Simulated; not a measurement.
# GaGe, LDA: a self-consistent calculation at fixed positions

Program: an electronic-structure code (development build), plane waves with its own PAW datasets. The cell is a known structure type with other elements put in, at an estimated volume. It was generated, and needn't be a real material.

## Input

Lengths are in Å, energies in eV and positions fractional. Keys for the starting density, mixing and convergence are left out.

```yaml
crystal:
  lattice:
    - [0.0, 2.755584, 2.755584]
    - [2.755584, 0.0, 2.755584]
    - [2.755584, 2.755584, 0.0]
  atoms:
    - { symbol: Ga, position: [0.0, 0.0, 0.0] }
    - { symbol: Ge, position: [0.25, 0.25, 0.25] }
kpoints:
  mp_grid: { grid: [6, 6, 6], shift: [0.0, 0.0, 0.0] }
magnetization:
  spin_polarized: false
scf:
  occupations: { method: gaussian, width: 0.121 }
  lower_state_search: "off"
hamiltonian:
  pseudopotentials: { kind: paw }
  xc: lda
basis:
  ecutwfc: 420
```

## Result

- Free energy: -7922.3246 eV per cell, -3961.1623 eV per atom (its zero depends on the PAW datasets)
- Energy extrapolated to zero smearing: -7922.3180 eV per cell
- Valence electrons: 27
- k-points at the start of the run: 16
- Spin: not polarised

Electrons near each atom are the smooth valence density's integral over a sphere (radii in Å: Ga 1.40, Ge 1.40). The spheres may overlap, only waves up to 11 Å⁻¹ are summed, and the values aren't ionic charges.

| Atom | Electrons |
|---|---|
| Ga 1 | 12.32 |
| Ge 2 | 13.12 |

Long-wave Fourier components of the smooth valence density, as its integral over the cell times exp(-iG·r), in electrons:

| h k l | d, Å | Re | Im |
|---|---|---|---|
| 0 0 1 | 3.182 | 9.37 | -10.0 |
| 0 1 0 | 3.182 | 9.37 | -10.0 |
| 1 0 0 | 3.182 | 9.37 | -10.0 |
| 1 1 1 | 3.182 | 9.37 | 10.0 |
| 0 1 1 | 2.756 | -0.54 | 0.00 |
| 1 0 1 | 2.756 | -0.54 | 0.00 |
| 1 1 0 | 2.756 | -0.54 | 0.00 |
| 1 2 1 | 1.948 | 13.9 | 0.00 |
| 2 1 1 | 1.948 | 13.9 | 0.00 |
| 0 1 -1 | 1.948 | 13.9 | 0.00 |
| 1 0 -1 | 1.948 | 13.9 | 0.00 |
| 1 1 2 | 1.948 | 13.9 | 0.00 |
| 1 -1 0 | 1.948 | 13.9 | 0.00 |
| 0 1 2 | 1.662 | 5.87 | 6.17 |

This state isn't known to be the ground state.
